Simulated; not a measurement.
# Na2O2Rh, a composed functional: a self-consistent calculation at fixed positions

Program: an electronic-structure code (development build), plane waves with its own PAW datasets. The cell is a known structure type with other elements put in, at an estimated volume. It was generated, and needn't be a real material.

## Input

Lengths are in Å, energies in eV and positions fractional. Keys for the starting density, mixing and convergence are left out.

```yaml
crystal:
  lattice:
    - [0.0, 3.27990008, 0.0]
    - [3.27990008, 0.0, 0.0]
    - [1.63995004, 1.63995004, -6.39066422]
  atoms:
    - { symbol: Na, position: [0.325, 0.325, 0.35] }
    - { symbol: Na, position: [0.675, 0.675, 0.65] }
    - { symbol: O, position: [0.148, 0.148, 0.704] }
    - { symbol: O, position: [0.852, 0.852, 0.296] }
    - { symbol: Rh, position: [0.0, 0.0, 0.0], spin: 1.0 }
kpoints:
  mp_grid: { grid: [6, 6, 3], shift: [0, 0, 0] }
magnetization:
  spin_polarized: true
scf:
  occupations: { method: fermi_dirac }
hamiltonian:
  pseudopotentials: { kind: paw }
  xc: { preset: r2scan0, exx: 0.387 }
basis:
  ecutwfc: 500
```

## Result

- Free energy: -10525.7530 eV per cell, -2105.1506 eV per atom (its zero depends on the PAW datasets)
- Energy extrapolated to zero smearing: -10525.7508 eV per cell
- Valence electrons: 47
- k-points at the start of the run: 34
- Spin: collinear
- Total spin moment of the cell: about 2.2 μB

Electrons near each atom are the smooth valence density's integral over a sphere (radii in Å: Na 1.40, O 0.95, Rh 1.40). The spheres may overlap, only waves up to 11 Å⁻¹ are summed, and the values aren't ionic charges. The spin moments are the program's own, from other spheres that don't overlap.

| Atom | Electrons | Spin moment, μB |
|---|---|---|
| Na 1 | 8.52 | 0.00 |
| Na 2 | 8.52 | 0.00 |
| O 3 | 5.72 | 0.31 |
| O 4 | 5.72 | 0.31 |
| Rh 5 | 16.30 | 1.17 |

Long-wave Fourier components of the smooth valence density, as its integral over the cell times exp(-iG·r), in electrons:

| h k l | d, Å | Re | Im |
|---|---|---|---|
| 0 0 1 | 6.391 | 2.13 | 0.00 |
| 0 0 2 | 3.195 | -1.04 | 0.00 |
| 0 1 0 | 3.177 | 10.4 | 0.00 |
| 0 1 1 | 3.177 | 10.4 | 0.00 |
| 1 0 0 | 3.177 | 10.4 | 0.00 |
| 1 0 1 | 3.177 | 10.4 | 0.00 |
| 0 1 2 | 2.599 | 14.0 | 0.00 |
| 0 1 -1 | 2.599 | 14.0 | 0.00 |
| 1 0 2 | 2.599 | 14.0 | 0.00 |
| 1 0 -1 | 2.599 | 14.0 | 0.00 |
| 1 1 1 | 2.319 | 27.1 | 0.00 |
| 1 -1 0 | 2.319 | 27.1 | 0.00 |
| 1 1 0 | 2.180 | -1.17 | 0.00 |
| 1 1 2 | 2.180 | -1.17 | 0.00 |

This state isn't known to be the ground state.
